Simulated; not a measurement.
# Pb2Ti2O6, r2SCAN: a self-consistent calculation at fixed positions

Program: an electronic-structure code (development build), plane waves with its own PAW datasets. The cell matches entry 2107532 of the Crystallography Open Database, at 0.962 times its volume per atom.

## Input

Lengths are in Å, energies in eV and positions fractional. Keys for the starting density, mixing and convergence are left out.

```yaml
crystal:
  lattice:
    - [3.91626139, 3.91626139, 0.0]
    - [3.91626139, -3.91626139, 0.0]
    - [0.0, 0.0, 3.91626139]
  atoms:
    - { symbol: Pb, position: [0.0, 0.0, 0.0] }
    - { symbol: Pb, position: [0.5, 0.5, 0.0] }
    - { symbol: Ti, position: [0.0, 0.5, 0.5] }
    - { symbol: Ti, position: [0.5, 0.0, 0.5] }
    - { symbol: O, position: [0.25, 0.75, 0.5] }
    - { symbol: O, position: [0.75, 0.25, 0.5] }
    - { symbol: O, position: [0.25, 0.25, 0.5] }
    - { symbol: O, position: [0.75, 0.75, 0.5] }
    - { symbol: O, position: [0.0, 0.5, 0.0] }
    - { symbol: O, position: [0.5, 0.0, 0.0] }
kpoints:
  mp_grid: { grid: [3, 3, 5], shift: [0.5, 0.5, 0.0] }
magnetization:
  spin_polarized: true
scf:
  occupations: { method: fermi_dirac }
hamiltonian:
  pseudopotentials: { kind: paw }
  xc: r2scan
basis:
  ecutwfc: 500
```

## Result

- Free energy: -32271.5054 eV per cell, -3227.1505 eV per atom (its zero depends on the PAW datasets)
- Energy extrapolated to zero smearing: -32271.5054 eV per cell
- Valence electrons: 88
- k-points at the start of the run: 9
- Spin: collinear, with every site's spin moment under 0.01 μB

Electrons near each atom are the smooth valence density's integral over a sphere (radii in Å: Pb 1.40, Ti 1.40, O 0.95). The spheres may overlap, only waves up to 11 Å⁻¹ are summed, and the values aren't ionic charges.

| Atom | Electrons |
|---|---|
| Pb 1 | 11.79 |
| Pb 2 | 11.79 |
| Ti 3 | 11.95 |
| Ti 4 | 11.95 |
| O 5 | 5.75 |
| O 6 | 5.75 |
| O 7 | 5.75 |
| O 8 | 5.75 |
| O 9 | 5.75 |
| O 10 | 5.75 |

Long-wave Fourier components of the smooth valence density, as its integral over the cell times exp(-iG·r), in electrons:

| h k l | d, Å | Re | Im |
|---|---|---|---|
| 0 0 1 | 3.916 | -8.70 | 0.00 |
| 1 1 0 | 3.916 | -8.70 | 0.00 |
| 1 -1 0 | 3.916 | -8.70 | 0.00 |
| 0 2 0 | 2.769 | 18.5 | 0.00 |
| 1 1 1 | 2.769 | 18.5 | 0.00 |
| 1 1 -1 | 2.769 | 18.5 | 0.00 |
| 1 -1 1 | 2.769 | 18.5 | 0.00 |
| 1 -1 -1 | 2.769 | 18.5 | 0.00 |
| 2 0 0 | 2.769 | 18.5 | 0.00 |
| 0 2 1 | 2.261 | 20.9 | 0.00 |
| 0 2 -1 | 2.261 | 20.9 | 0.00 |
| 2 0 1 | 2.261 | 20.9 | 0.00 |
| 2 0 -1 | 2.261 | 20.9 | 0.00 |
| 0 0 2 | 1.958 | 35.3 | 0.00 |

This state isn't known to be the ground state.
